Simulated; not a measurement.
# Ba2Gd2Pd2Se6, r2SCAN +U: a self-consistent calculation at fixed positions

Program: an electronic-structure code (development build), plane waves with its own PAW datasets. The cell is a known structure type with other elements put in, then strained and with its atoms displaced. It was generated, and needn't be a real material.

## Input

Lengths are in Å, energies in eV and positions fractional. Keys for the starting density, mixing and convergence are left out.

```yaml
crystal:
  lattice:
    - [4.324908, 0.03539, 0.110568]
    - [2.103694, -6.777104, 0.138171]
    - [-0.281955, 0.127302, -11.286835]
  atoms:
    - { symbol: Ba, position: [0.693713, 0.506676, 0.760807] }
    - { symbol: Ba, position: [0.239961, 0.482703, 0.263359] }
    - { symbol: Gd, position: [0.005223, 0.006063, 0.020567] }
    - { symbol: Gd, position: [0.936907, 0.96776, 0.496148] }
    - { symbol: Pd, position: [0.47759, 0.052783, 0.746107] }
    - { symbol: Pd, position: [0.519568, 0.918115, 0.25621] }
    - { symbol: Se, position: [0.321051, 0.310564, 0.93465] }
    - { symbol: Se, position: [0.604755, 0.723853, 0.457253] }
    - { symbol: Se, position: [0.591859, 0.740719, 0.061956] }
    - { symbol: Se, position: [0.38066, 0.254086, 0.561535] }
    - { symbol: Se, position: [0.035514, 0.849047, 0.775818] }
    - { symbol: Se, position: [0.956589, 0.121094, 0.259769] }
kpoints:
  mp_grid: { grid: [4, 3, 2], shift: [0.0, 0.0, 0.5] }
magnetization:
  spin_polarized: false
scf:
  occupations: { method: fermi_dirac }
hamiltonian:
  pseudopotentials: { kind: paw }
  xc: r2scan
  hubbard:
    projectors: all-electron-ortho-atomic
    sites:
      - { species: Gd, l: f, u_eff: 3.55 }
      - { species: Pd, l: d, u_eff: 3.84 }
basis:
  ecutwfc: 500
```

## Result

- Free energy: -77460.7006 eV per cell, -6455.0584 eV per atom (its zero depends on the PAW datasets)
- Energy extrapolated to zero smearing: -77460.5272 eV per cell
- Valence electrons: 188
- k-points at the start of the run: 12
- Spin: not polarised

Electrons near each atom are the smooth valence density's integral over a sphere (radii in Å: Ba 1.40, Gd 1.40, Pd 1.40, Se 1.40). The spheres may overlap, only waves up to 11 Å⁻¹ are summed, and the values aren't ionic charges.

| Atom | Electrons |
|---|---|
| Ba 1 | 7.37 |
| Ba 2 | 7.32 |
| Gd 3 | 15.81 |
| Gd 4 | 15.87 |
| Pd 5 | 17.32 |
| Pd 6 | 17.43 |
| Se 7 | 15.00 |
| Se 8 | 15.19 |
| Se 9 | 15.11 |
| Se 10 | 15.07 |
| Se 11 | 15.12 |
| Se 12 | 15.21 |

Eigenvalues of the Hubbard occupation matrices (for one spin):

- Gd 3 4f: 0.00 0.00 0.01 0.80 0.98 0.99 1.00
- Gd 4 4f: 0.00 0.00 0.01 0.78 0.98 0.99 1.00
- Pd 5 4d: 0.89 0.91 0.94 0.98 0.98
- Pd 6 4d: 0.87 0.94 0.96 0.97 0.98

Long-wave Fourier components of the smooth valence density, as its integral over the cell times exp(-iG·r), in electrons:

| h k l | d, Å | Re | Im |
|---|---|---|---|
| 0 0 1 | 11.273 | -0.58 | -0.69 |
| 0 1 0 | 6.793 | 55.8 | 7.44 |
| 0 1 -1 | 5.881 | -13.6 | 4.12 |
| 0 1 1 | 5.757 | 7.56 | -5.18 |
| 0 0 2 | 5.637 | -1.14 | 3.53 |
| 0 1 -2 | 4.390 | -10.9 | 6.35 |
| 0 1 2 | 4.287 | -12.9 | -2.64 |
| 1 0 0 | 4.138 | -15.8 | -0.79 |
| 1 1 0 | 4.096 | -11.4 | 2.94 |
| 1 0 -1 | 3.938 | -6.34 | -5.96 |
| 1 1 -1 | 3.920 | 30.7 | -1.88 |
| 1 0 1 | 3.834 | 18.9 | -11.7 |
| 1 1 1 | 3.783 | -22.8 | -11.1 |
| 0 0 3 | 3.758 | -6.25 | -1.78 |

This state isn't known to be the ground state.
